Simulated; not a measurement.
# Ti2O4, a composed functional: a self-consistent calculation at fixed positions

Program: an electronic-structure code (development build), plane waves with its own PAW datasets. The cell is strained, with displaced atoms. It was generated, and needn't be a real material.

## Input

Lengths are in Å, energies in eV and positions fractional. Keys for the starting density, mixing and convergence are left out.

```yaml
crystal:
  lattice:
    - [-1.93853057, 1.94563827, 4.87065617]
    - [1.94215058, -1.93556608, 4.86809158]
    - [1.93860238, 1.93563789, -4.86665272]
  atoms:
    - { symbol: Ti, position: [0.99919305, 0.00144594, 0.99285263] }
    - { symbol: Ti, position: [0.74454598, 0.24317396, 0.4996644] }
    - { symbol: O, position: [0.17624127, 0.19334751, 0.99712475] }
    - { symbol: O, position: [0.94693943, 0.40766621, 0.48755248] }
    - { symbol: O, position: [0.57080582, 0.05341323, 0.4813445] }
    - { symbol: O, position: [0.82788576, 0.8184721, 0.00012519] }
kpoints:
  mp_grid: { grid: [5, 5, 7], shift: [0.0, 0.5, 0.0] }
magnetization:
  spin_polarized: false
scf:
  occupations: { method: fermi_dirac }
  lower_state_search: "off"
hamiltonian:
  pseudopotentials: { kind: paw }
  xc: { exchange: r2scan, correlation: pbesol }
basis:
  ecutwfc: 500
```

## Result

- Free energy: -7302.5717 eV per cell, -1217.0953 eV per atom (its zero depends on the PAW datasets)
- Energy extrapolated to zero smearing: -7302.5717 eV per cell
- Valence electrons: 48
- k-points at the start of the run: 88
- Spin: not polarised

Electrons near each atom are the smooth valence density's integral over a sphere (radii in Å: Ti 1.40, O 0.95). The spheres may overlap, only waves up to 11 Å⁻¹ are summed, and the values aren't ionic charges.

| Atom | Electrons |
|---|---|
| Ti 1 | 12.25 |
| Ti 2 | 12.33 |
| O 3 | 5.88 |
| O 4 | 5.82 |
| O 5 | 5.93 |
| O 6 | 5.84 |

Long-wave Fourier components of the smooth valence density, as its integral over the cell times exp(-iG·r), in electrons:

| h k l | d, Å | Re | Im |
|---|---|---|---|
| 1 1 -1 | 4.869 | -0.03 | -0.92 |
| 1 0 0 | 3.608 | 12.6 | 11.8 |
| 0 1 0 | 3.606 | 12.7 | -12.7 |
| 1 0 -1 | 3.604 | 12.2 | -12.4 |
| 0 1 -1 | 3.603 | 11.3 | 12.0 |
| 0 0 1 | 2.744 | 0.03 | -0.47 |
| 1 -1 0 | 2.744 | 0.12 | 1.88 |
| 2 1 -1 | 2.493 | -0.31 | 1.76 |
| 1 2 -1 | 2.491 | -1.50 | -1.31 |
| 2 1 -2 | 2.489 | -3.72 | -1.36 |
| 1 2 -2 | 2.488 | -0.67 | 1.87 |
| 2 2 -2 | 2.435 | 9.26 | 0.51 |
| 1 1 0 | 2.393 | 1.82 | 0.34 |
| 2 0 -1 | 2.392 | 2.11 | 1.45 |

This state isn't known to be the ground state.
